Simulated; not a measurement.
# YKS2, r2SCAN: a self-consistent calculation at fixed positions

Program: an electronic-structure code (development build), plane waves with its own PAW datasets. The cell is strained, with displaced atoms. It was generated, and needn't be a real material.

## Input

Lengths are in Å, energies in eV and positions fractional. Keys for the starting density, mixing and convergence are left out.

```yaml
crystal:
  lattice:
    - [4.104341, -0.04415, 0.016006]
    - [-2.090405, 3.561427, -0.030795]
    - [0.054523, -2.407302, 7.381215]
  atoms:
    - { symbol: "Y", position: [0.496397, 0.010818, 0.533771] }
    - { symbol: K, position: [0.037861, 0.071673, 0.020806] }
    - { symbol: S, position: [0.169209, 0.407201, 0.691611] }
    - { symbol: S, position: [0.778283, 0.539685, 0.285626] }
kpoints:
  mp_grid: { grid: [5, 5, 3], shift: [0.5, 0.5, 0.5] }
magnetization:
  spin_polarized: false
scf:
  occupations: { method: cold, width: 0.0421 }
  lower_state_search: "off"
hamiltonian:
  pseudopotentials: { kind: paw }
  xc: r2scan
basis:
  ecutwfc: 500
```

## Result

- Free energy: -7221.9010 eV per cell, -1805.4752 eV per atom (its zero depends on the PAW datasets)
- Energy extrapolated to zero smearing: -7221.9010 eV per cell
- Valence electrons: 32
- k-points at the start of the run: 38
- Spin: not polarised

Electrons near each atom are the smooth valence density's integral over a sphere (radii in Å: Y 1.40, K 1.40, S 1.32). The spheres may overlap, only waves up to 11 Å⁻¹ are summed, and the values aren't ionic charges.

| Atom | Electrons |
|---|---|
| Y 1 | 8.80 |
| K 2 | 7.86 |
| S 3 | 5.51 |
| S 4 | 5.32 |

Long-wave Fourier components of the smooth valence density, as the integral over the cell of the density times exp(-iG·r), in electrons:

| h k l | d, Å | Re | Im |
|---|---|---|---|
| 0 0 1 | 7.365 | -4.41 | 0.58 |
| 0 0 2 | 3.683 | 5.53 | -5.01 |
| 1 -1 0 | 3.530 | 0.06 | 0.68 |
| 0 1 -1 | 3.501 | -1.39 | -2.73 |
| 1 0 0 | 3.474 | 1.83 | -1.11 |
| 1 -1 1 | 3.422 | 5.05 | -0.71 |
| 0 1 0 | 3.357 | 5.03 | -3.81 |
| 1 0 -1 | 3.351 | 4.77 | 0.14 |
| 0 1 -2 | 2.997 | 15.2 | 0.99 |
| 1 -1 -1 | 2.989 | 14.7 | 2.84 |
| 1 0 1 | 2.967 | 13.8 | -1.72 |
| 1 -1 2 | 2.801 | 2.51 | 1.68 |
| 1 0 -2 | 2.752 | 1.52 | -1.91 |
| 0 1 1 | 2.745 | 2.25 | -0.54 |

This state isn't known to be the ground state.
